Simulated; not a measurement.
# Au4Pr2In2, PBE: a self-consistent calculation at fixed positions

Program: an electronic-structure code (development build), plane waves with its own PAW datasets. The cell is a known structure type with other elements put in, at an estimated volume. It was generated, and needn't be a real material.

## Input

Lengths are in Å, energies in eV and positions fractional. Keys for the starting density, mixing and convergence are left out.

```yaml
crystal:
  lattice:
    - [3.52211731, 7.04423461, 3.52211731]
    - [3.52211731, 0.0, 3.52211731]
    - [-3.52211731, 0.0, 3.52211731]
  atoms:
    - { symbol: Au, position: [0.25, 0.25, 0.0] }
    - { symbol: Au, position: [0.75, 0.25, 0.5] }
    - { symbol: Au, position: [0.25, 0.75, 0.5] }
    - { symbol: Au, position: [0.75, 0.75, 0.0] }
    - { symbol: Pr, position: [0.0, 0.0, 0.0], spin: 2.0 }
    - { symbol: Pr, position: [0.5, 0.0, 0.5], spin: -2.0 }
    - { symbol: In, position: [0.0, 0.5, 0.5] }
    - { symbol: In, position: [0.5, 0.5, 0.0] }
kpoints:
  mp_grid: { grid: [3, 5, 4], shift: [0.5, 0.5, 0.5] }
magnetization:
  spin_polarized: true
scf:
  occupations: { method: fermi_dirac }
hamiltonian:
  pseudopotentials: { kind: paw }
  xc: pbe
basis:
  ecutwfc: 420
```

## Result

- Free energy: -77667.5666 eV per cell, -9708.4458 eV per atom (its zero depends on the PAW datasets)
- Energy extrapolated to zero smearing: -77667.3548 eV per cell
- Valence electrons: 128
- k-points at the start of the run: 16
- Spin: collinear
- Total spin moment of the cell: about 0.0 μB

Electrons near each atom are the smooth valence density's integral over a sphere (radii in Å: Au 1.40, Pr 1.40, In 1.40). The spheres may overlap, only waves up to 11 Å⁻¹ are summed, and the values aren't ionic charges. The spin moments are the program's own, from other spheres that don't overlap.

| Atom | Electrons | Spin moment, μB |
|---|---|---|
| Au 1 | 17.89 | 0.00 |
| Au 2 | 17.89 | 0.00 |
| Au 3 | 17.89 | 0.00 |
| Au 4 | 17.89 | 0.00 |
| Pr 5 | 10.50 | 2.07 |
| Pr 6 | 10.50 | -2.07 |
| In 7 | 11.45 | -0.01 |
| In 8 | 11.45 | 0.01 |

Long-wave Fourier components of the smooth valence density, as the integral over the cell of the density times exp(-iG·r), in electrons:

| h k l | d, Å | Re | Im |
|---|---|---|---|
| 0 1 0 | 4.067 | -2.95 | 0.00 |
| 1 0 -1 | 4.067 | -2.95 | 0.00 |
| 2 1 0 | 4.067 | -2.95 | 0.00 |
| 1 0 1 | 4.067 | -2.95 | 0.00 |
| 1 1 -1 | 3.522 | -22.3 | 0.00 |
| 1 1 1 | 3.522 | -22.3 | 0.00 |
| 2 0 0 | 3.522 | -22.3 | 0.00 |
| 2 2 0 | 2.490 | 59.3 | 0.00 |
| 0 0 2 | 2.490 | 59.3 | 0.00 |
| 1 -1 -1 | 2.490 | 59.3 | 0.00 |
| 3 1 1 | 2.490 | 59.3 | 0.00 |
| 3 1 -1 | 2.490 | 59.3 | 0.00 |
| 1 -1 1 | 2.490 | 59.3 | 0.00 |
| 2 1 -2 | 2.124 | -4.51 | 0.00 |

This state isn't known to be the ground state. An open f shell has many self-consistent states, and a run often ends in a higher one.
